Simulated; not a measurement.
# Cl8Nb4S8, PBE: a self-consistent calculation at fixed positions

Program: an electronic-structure code (development build), plane waves with its own PAW datasets. The cell is strained, with displaced atoms. It was generated, and needn't be a real material.

## Input

Lengths are in Å, energies in eV and positions fractional. Keys for the starting density, mixing and convergence are left out.

```yaml
crystal:
  lattice:
    - [7.083392, 5.645899, 6.198335]
    - [3.079337, -5.613125, 0.07381]
    - [2.263888, 0.029076, -6.038092]
  atoms:
    - { symbol: Cl, position: [0.21043, 0.792293, 0.456286] }
    - { symbol: Cl, position: [0.704618, 0.299684, 0.944302] }
    - { symbol: Cl, position: [0.492848, 0.083788, 0.244872] }
    - { symbol: Cl, position: [0.994503, 0.568239, 0.76666] }
    - { symbol: Cl, position: [0.28748, 0.694436, 0.051974] }
    - { symbol: Cl, position: [0.784233, 0.218201, 0.546029] }
    - { symbol: Cl, position: [0.007098, 0.42349, 0.239315] }
    - { symbol: Cl, position: [0.499537, 0.923559, 0.741424] }
    - { symbol: Nb, position: [0.066729, 0.806692, 0.068106] }
    - { symbol: Nb, position: [0.559151, 0.309464, 0.548876] }
    - { symbol: Nb, position: [0.43615, 0.694116, 0.438588] }
    - { symbol: Nb, position: [0.936391, 0.197359, 0.943421] }
    - { symbol: S, position: [0.433546, 0.438234, 0.753156] }
    - { symbol: S, position: [0.917067, 0.926151, 0.240538] }
    - { symbol: S, position: [0.07328, 0.065915, 0.749171] }
    - { symbol: S, position: [0.57489, 0.576466, 0.244664] }
    - { symbol: S, position: [0.328245, 0.329319, 0.474425] }
    - { symbol: S, position: [0.830426, 0.812403, 0.97996] }
    - { symbol: S, position: [0.169175, 0.171376, 0.015711] }
    - { symbol: S, position: [0.675058, 0.669406, 0.527481] }
kpoints:
  mp_grid: { grid: [2, 3, 3], shift: [0.0, 0.0, 0.5] }
magnetization:
  spin_polarized: false
scf:
  occupations: { method: fermi_dirac }
  lower_state_search: "off"
hamiltonian:
  pseudopotentials: { kind: paw }
  xc: pbe
basis:
  ecutwfc: 420
```

## Result

- Free energy: -34081.0946 eV per cell, -1704.0547 eV per atom (its zero depends on the PAW datasets)
- Energy extrapolated to zero smearing: -34081.0943 eV per cell
- Valence electrons: 156
- k-points at the start of the run: 10
- Spin: not polarised

Electrons near each atom are the smooth valence density's integral over a sphere (radii in Å: Cl 1.28, Nb 1.40, S 1.32). The spheres may overlap, only waves up to 11 Å⁻¹ are summed, and the values aren't ionic charges.

| Atom | Electrons |
|---|---|
| Cl 1 | 6.24 |
| Cl 2 | 6.23 |
| Cl 3 | 6.25 |
| Cl 4 | 6.27 |
| Cl 5 | 6.24 |
| Cl 6 | 6.24 |
| Cl 7 | 6.28 |
| Cl 8 | 6.25 |
| Nb 9 | 11.46 |
| Nb 10 | 11.50 |
| Nb 11 | 11.46 |
| Nb 12 | 11.43 |
| S 13 | 5.62 |
| S 14 | 5.80 |
| S 15 | 5.72 |
| S 16 | 5.65 |
| S 17 | 5.59 |
| S 18 | 5.73 |
| S 19 | 5.73 |
| S 20 | 5.60 |

Long-wave Fourier components of the smooth valence density, as the integral over the cell of the density times exp(-iG·r), in electrons:

| h k l | d, Å | Re | Im |
|---|---|---|---|
| 1 0 0 | 10.425 | -0.58 | -0.33 |
| 0 1 0 | 6.299 | -2.30 | 0.12 |
| 0 0 1 | 6.107 | 0.91 | -1.12 |
| 1 0 -1 | 6.080 | 49.1 | 0.13 |
| 1 -1 0 | 5.628 | -4.39 | -1.11 |
| 2 0 0 | 5.213 | 31.6 | -0.16 |
| 1 1 0 | 5.182 | 30.6 | -0.53 |
| 1 -1 -1 | 4.814 | -0.16 | 0.62 |
| 1 0 1 | 4.715 | 30.5 | 0.06 |
| 2 0 -1 | 4.678 | 0.93 | -0.10 |
| 0 1 1 | 4.675 | 28.1 | -0.18 |
| 2 -1 0 | 4.213 | 0.37 | 1.20 |
| 0 1 -1 | 4.142 | -0.52 | 0.29 |
| 2 -1 -1 | 4.118 | -2.21 | -0.04 |

This state isn't known to be the ground state.
